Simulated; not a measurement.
# ZnCa2N2, r2SCAN: a self-consistent calculation at fixed positions

Program: an electronic-structure code (development build), plane waves with its own PAW datasets. The cell is strained, with displaced atoms. It was generated, and needn't be a real material.

## Input

Lengths are in Å, energies in eV and positions fractional. Keys for the starting density, mixing and convergence are left out.

```yaml
crystal:
  lattice:
    - [-0.054258, 3.632059, 0.020066]
    - [3.56273, -0.054258, 0.003814]
    - [1.747501, 1.753461, -6.283067]
  atoms:
    - { symbol: Zn, position: [0.009855, 0.997763, 0.997713] }
    - { symbol: Ca, position: [0.323929, 0.332336, 0.338072] }
    - { symbol: Ca, position: [0.66049, 0.669628, 0.66969] }
    - { symbol: "N", position: [0.146434, 0.148159, 0.709273] }
    - { symbol: "N", position: [0.863758, 0.857431, 0.285138] }
kpoints:
  mp_grid: { grid: [5, 5, 3], shift: [0.0, 0.0, 0.0] }
magnetization:
  spin_polarized: false
scf:
  occupations: { method: fermi_dirac }
  lower_state_search: "off"
hamiltonian:
  pseudopotentials: { kind: paw }
  xc: r2scan
basis:
  ecutwfc: 500
```

## Result

- Free energy: -7742.9151 eV per cell, -1548.5830 eV per atom (its zero depends on the PAW datasets)
- Energy extrapolated to zero smearing: -7742.9149 eV per cell
- Valence electrons: 42
- k-points at the start of the run: 38
- Spin: not polarised

Electrons near each atom are the smooth valence density's integral over a sphere (radii in Å: Zn 1.40, Ca 1.40, N 1.02). The spheres may overlap, only waves up to 11 Å⁻¹ are summed, and the values aren't ionic charges.

| Atom | Electrons |
|---|---|
| Zn 1 | 12.07 |
| Ca 2 | 8.58 |
| Ca 3 | 8.57 |
| N 4 | 4.87 |
| N 5 | 4.85 |

Long-wave Fourier components of the smooth valence density, as the integral over the cell of the density times exp(-iG·r), in electrons:

| h k l | d, Å | Re | Im |
|---|---|---|---|
| 0 0 1 | 6.295 | 0.00 | 0.31 |
| 1 0 0 | 3.499 | 7.91 | -1.04 |
| 1 0 1 | 3.478 | 7.53 | -0.65 |
| 0 1 0 | 3.429 | 7.72 | 0.07 |
| 0 1 1 | 3.425 | 7.62 | 0.46 |
| 0 0 2 | 3.147 | -3.96 | 0.28 |
| 1 0 -1 | 2.761 | 12.6 | 0.45 |
| 1 0 2 | 2.731 | 12.5 | -0.28 |
| 0 1 -1 | 2.719 | 12.5 | 0.39 |
| 0 1 2 | 2.712 | 12.5 | -0.33 |
| 1 -1 0 | 2.582 | 23.5 | -0.14 |
| 1 1 1 | 2.505 | 22.8 | -0.27 |
| 1 -1 -1 | 2.394 | 1.47 | -0.99 |
| 1 -1 1 | 2.383 | 1.18 | -0.58 |

This state isn't known to be the ground state.
